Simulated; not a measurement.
# Ge2GdFe2, r2SCAN: a self-consistent calculation at fixed positions

Program: an electronic-structure code (development build), plane waves with its own PAW datasets. The cell is a known structure type with other elements put in, then strained and with its atoms displaced. It was generated, and needn't be a real material.

## Input

Lengths are in Å, energies in eV and positions fractional. Keys for the starting density, mixing and convergence are left out.

```yaml
crystal:
  lattice:
    - [-0.018388, 3.986525, 0.125456]
    - [3.937327, -0.018388, 0.004078]
    - [1.954064, 1.817782, -5.177285]
  atoms:
    - { symbol: Ge, position: [0.391604, 0.381014, 0.23803] }
    - { symbol: Ge, position: [0.632787, 0.628254, 0.758121] }
    - { symbol: Gd, position: [0.003174, 0.972771, 0.000294] }
    - { symbol: Fe, position: [0.780209, 0.229445, 0.504193] }
    - { symbol: Fe, position: [0.244557, 0.740503, 0.512771] }
kpoints:
  mp_grid: { grid: [5, 5, 4], shift: [0.0, 0.0, 0.0] }
magnetization:
  spin_polarized: false
scf:
  occupations: { method: cold, width: 0.0974 }
hamiltonian:
  pseudopotentials: { kind: paw }
  xc: r2scan
basis:
  ecutwfc: 500
```

## Result

- Free energy: -26916.3451 eV per cell, -5383.2690 eV per atom (its zero depends on the PAW datasets)
- Energy extrapolated to zero smearing: -26916.3506 eV per cell
- Valence electrons: 78
- k-points at the start of the run: 51
- Spin: not polarised

Electrons near each atom are the smooth valence density's integral over a sphere (radii in Å: Ge 1.40, Gd 1.40, Fe 1.40). The spheres may overlap, only waves up to 11 Å⁻¹ are summed, and the values aren't ionic charges.

| Atom | Electrons |
|---|---|
| Ge 1 | 13.36 |
| Ge 2 | 13.47 |
| Gd 3 | 15.88 |
| Fe 4 | 15.88 |
| Fe 5 | 15.86 |

Long-wave Fourier components of the smooth valence density, as the integral over the cell of the density times exp(-iG·r), in electrons:

| h k l | d, Å | Re | Im |
|---|---|---|---|
| 0 0 1 | 5.234 | -12.3 | 1.52 |
| 1 0 0 | 3.801 | -0.41 | 0.75 |
| 0 1 0 | 3.688 | -2.37 | 2.64 |
| 0 1 1 | 3.682 | -5.52 | 2.30 |
| 1 0 1 | 3.645 | -5.60 | 1.04 |
| 1 -1 0 | 2.812 | 6.91 | 0.98 |
| 1 1 1 | 2.786 | 6.32 | 0.53 |
| 1 0 -1 | 2.710 | 18.3 | -1.14 |
| 0 0 2 | 2.617 | 12.3 | -2.71 |
| 0 1 -1 | 2.615 | 20.6 | 1.09 |
| 0 1 2 | 2.608 | 22.0 | 1.46 |
| 1 0 2 | 2.546 | 21.2 | -1.01 |
| 1 -1 -1 | 2.523 | 30.2 | -4.16 |
| 1 1 0 | 2.508 | 29.7 | 1.61 |

This state isn't known to be the ground state. Spin polarisation was switched off, and a magnetic state may lie much lower.
